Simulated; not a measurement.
# Ca2F12Pd2, PBE: a self-consistent calculation at fixed positions

Program: an electronic-structure code (development build), plane waves with its own PAW datasets. The cell is strained, with displaced atoms. It was generated, and needn't be a real material.

## Input

Lengths are in Å, energies in eV and positions fractional. Keys for the starting density, mixing and convergence are left out.

```yaml
crystal:
  lattice:
    - [7.575826, 4.388549, -0.354599]
    - [-2.576561, 4.477377, -0.093459]
    - [-2.673269, 1.335496, 4.709966]
  atoms:
    - { symbol: Ca, position: [0.263507, 0.255467, 0.508874] }
    - { symbol: Ca, position: [0.761061, 0.751267, 0.507953] }
    - { symbol: F, position: [0.118097, 0.986477, 0.791907] }
    - { symbol: F, position: [0.635088, 0.458481, 0.816979] }
    - { symbol: F, position: [0.450097, 0.905725, 0.768092] }
    - { symbol: F, position: [0.947797, 0.419933, 0.799163] }
    - { symbol: F, position: [0.321001, 0.45053, 0.770727] }
    - { symbol: F, position: [0.81225, 0.946631, 0.769586] }
    - { symbol: F, position: [0.386533, 0.506442, 0.218234] }
    - { symbol: F, position: [0.883233, 0.028129, 0.202624] }
    - { symbol: F, position: [0.049851, 0.598584, 0.194567] }
    - { symbol: F, position: [0.555543, 0.077694, 0.218173] }
    - { symbol: F, position: [0.185691, 0.103864, 0.195325] }
    - { symbol: F, position: [0.679177, 0.598454, 0.184369] }
    - { symbol: Pd, position: [0.99891, 0.985184, 0.997335] }
    - { symbol: Pd, position: [0.503671, 0.488379, 0.995555] }
kpoints:
  mp_grid: { grid: [3, 4, 4], shift: [0.0, 0.5, 0.5] }
magnetization:
  spin_polarized: false
scf:
  occupations: { method: fermi_dirac }
  lower_state_search: "off"
hamiltonian:
  pseudopotentials: { kind: paw }
  xc: pbe
basis:
  ecutwfc: 420
```

## Result

- Free energy: -27279.6276 eV per cell, -1704.9767 eV per atom (its zero depends on the PAW datasets)
- Energy extrapolated to zero smearing: -27279.6275 eV per cell
- Valence electrons: 140
- k-points at the start of the run: 24
- Spin: not polarised

Electrons near each atom are the smooth valence density's integral over a sphere (radii in Å: Ca 1.40, F 0.96, Pd 1.40). The spheres may overlap, only waves up to 11 Å⁻¹ are summed, and the values aren't ionic charges.

| Atom | Electrons |
|---|---|
| Ca 1 | 8.88 |
| Ca 2 | 8.92 |
| F 3 | 6.79 |
| F 4 | 6.77 |
| F 5 | 6.73 |
| F 6 | 6.73 |
| F 7 | 6.86 |
| F 8 | 6.82 |
| F 9 | 6.74 |
| F 10 | 6.76 |
| F 11 | 6.79 |
| F 12 | 6.74 |
| F 13 | 6.73 |
| F 14 | 6.80 |
| Pd 15 | 18.99 |
| Pd 16 | 19.03 |

Long-wave Fourier components of the smooth valence density, as its integral over the cell times exp(-iG·r), in electrons:

| h k l | d, Å | Re | Im |
|---|---|---|---|
| 1 0 0 | 8.155 | -0.25 | 1.48 |
| 1 0 -1 | 4.911 | 2.09 | 1.67 |
| 0 0 1 | 4.684 | 33.9 | 1.98 |
| 0 1 0 | 4.593 | -0.14 | -0.52 |
| 0 1 1 | 4.453 | -2.53 | -0.43 |
| 1 1 0 | 4.330 | 16.5 | 3.68 |
| 1 -1 -1 | 4.249 | 18.5 | -2.12 |
| 2 0 0 | 4.077 | 17.9 | 1.39 |
| 2 0 -1 | 3.851 | 49.0 | -4.23 |
| 1 -1 0 | 3.739 | 49.0 | -1.02 |
| 1 1 1 | 3.639 | 47.7 | 0.59 |
| 1 0 1 | 3.540 | 1.36 | 2.43 |
| 2 1 0 | 3.346 | 0.50 | 0.99 |
| 2 -1 -1 | 3.325 | -1.46 | -1.30 |

This state isn't known to be the ground state.
